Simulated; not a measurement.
# Ta2P, r2SCAN: a self-consistent calculation at fixed positions

Program: an electronic-structure code (development build), plane waves with its own PAW datasets. The cell is a known structure type with other elements put in, at an estimated volume. It was generated, and needn't be a real material.

## Input

Lengths are in Å, energies in eV and positions fractional. Keys for the starting density, mixing and convergence are left out.

```yaml
crystal:
  lattice:
    - [3.347766, 0.0, 0.0]
    - [-1.673883, 2.899253, 0.0]
    - [0.0, 0.0, 5.331592]
  atoms:
    - { symbol: Ta, position: [0.3333, 0.6667, 0.25201] }
    - { symbol: Ta, position: [0.6667, 0.3333, 0.74799] }
    - { symbol: P, position: [0.0, 0.0, 0.0] }
kpoints:
  mp_grid: { grid: [6, 6, 4], shift: [0.0, 0.0, 0.5] }
magnetization:
  spin_polarized: false
scf:
  occupations: { method: fermi_dirac }
  lower_state_search: "off"
hamiltonian:
  pseudopotentials: { kind: paw }
  xc: r2scan
basis:
  ecutwfc: 500
```

## Result

- Free energy: -20648.6581 eV per cell, -6882.8860 eV per atom (its zero depends on the PAW datasets)
- Energy extrapolated to zero smearing: -20648.6338 eV per cell
- Valence electrons: 31
- k-points at the start of the run: 42
- Spin: not polarised

Electrons near each atom are the smooth valence density's integral over a sphere (radii in Å: Ta 1.40, P 1.39). The spheres may overlap, only waves up to 11 Å⁻¹ are summed, and the values aren't ionic charges.

| Atom | Electrons |
|---|---|
| Ta 1 | 11.35 |
| Ta 2 | 11.35 |
| P 3 | 5.88 |

Long-wave Fourier components of the smooth valence density, as its integral over the cell times exp(-iG·r), in electrons:

| h k l | d, Å | Re | Im |
|---|---|---|---|
| 0 0 1 | 5.332 | 3.35 | 0.00 |
| 1 0 0 | 2.899 | -4.57 | 0.00 |
| 0 1 0 | 2.899 | -4.57 | 0.00 |
| 1 -1 0 | 2.899 | -4.58 | 0.00 |
| 0 0 2 | 2.666 | -9.79 | 0.00 |
| 0 1 1 | 2.547 | 10.3 | 0.00 |
| 0 1 -1 | 2.547 | -7.85 | 0.00 |
| 1 0 1 | 2.547 | -7.85 | 0.00 |
| 1 0 -1 | 2.547 | 10.3 | 0.00 |
| 1 -1 1 | 2.547 | 10.3 | 0.00 |
| 1 -1 -1 | 2.547 | -7.85 | 0.00 |
| 1 0 2 | 1.962 | 3.63 | 0.00 |
| 1 0 -2 | 1.962 | 3.55 | 0.00 |
| 0 1 2 | 1.962 | 3.55 | 0.00 |

This state isn't known to be the ground state.
